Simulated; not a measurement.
# IrLiIn2, LDA with spin-orbit coupling: a self-consistent calculation at fixed positions

Program: an electronic-structure code (development build), plane waves with its own PAW datasets. The cell is strained, with displaced atoms. It was generated, and needn't be a real material.

## Input

Lengths are in Å, energies in eV and positions fractional. Keys for the starting density, mixing and convergence are left out.

```yaml
crystal:
  lattice:
    - [0.010117, 3.19751, 3.188808]
    - [3.235267, -0.035781, 3.234706]
    - [3.202313, 3.210455, -0.002828]
  atoms:
    - { symbol: Ir, position: [0.972945, 0.046546, 0.077595], spin: 1, spin_axis: [0.70621, 0.708, -0.00062] }
    - { symbol: Li, position: [0.565296, 0.520502, 0.522263] }
    - { symbol: In, position: [0.299212, 0.245223, 0.21349] }
    - { symbol: In, position: [0.764423, 0.668876, 0.855452] }
kpoints:
  mp_grid: { grid: [5, 5, 5], shift: [0.0, 0.0, 0.5] }
magnetization:
  noncollinear: true
  spin_orbit: true
scf:
  occupations: { method: fermi_dirac, width: 0.109 }
hamiltonian:
  pseudopotentials: { kind: paw_fr }
  xc: lda
basis:
  ecutwfc: 420
```

## Result

- Free energy: -22813.3814 eV per cell, -5703.3454 eV per atom (its zero depends on the PAW datasets)
- Energy extrapolated to zero smearing: -22813.3519 eV per cell
- Valence electrons: 46
- k-points at the start of the run: 125
- Spin: spinor wavefunctions, with every site's spin moment under 0.01 μB

Electrons near each atom are the smooth valence density's integral over a sphere (radii in Å: Ir 1.40, Li 1.40, In 1.40). The spheres may overlap, only waves up to 11 Å⁻¹ are summed, and the values aren't ionic charges.

| Atom | Electrons |
|---|---|
| Ir 1 | 16.23 |
| Li 2 | 3.03 |
| In 3 | 11.84 |
| In 4 | 11.87 |

Long-wave Fourier components of the smooth valence density, as its integral over the cell times exp(-iG·r), in electrons:

| h k l | d, Å | Re | Im |
|---|---|---|---|
| 0 1 0 | 3.758 | 5.36 | -4.40 |
| 0 0 1 | 3.707 | 15.9 | -6.97 |
| 1 1 1 | 3.703 | 6.46 | -5.31 |
| 1 0 0 | 3.687 | 7.93 | 3.29 |
| 1 0 1 | 3.221 | -2.03 | 1.78 |
| 0 1 1 | 3.213 | -6.25 | -8.89 |
| 1 1 0 | 3.213 | -2.77 | -3.39 |
| 0 1 -1 | 2.292 | 16.3 | 5.43 |
| 1 2 1 | 2.287 | 16.5 | -5.32 |
| 1 -1 0 | 2.283 | 17.7 | -2.33 |
| 1 1 2 | 2.267 | 13.2 | -10.7 |
| 2 1 1 | 2.258 | 17.4 | -8.10 |
| 1 0 -1 | 2.257 | 16.4 | 3.96 |
| 1 -1 1 | 1.956 | 7.93 | -2.68 |

This state isn't known to be the ground state.
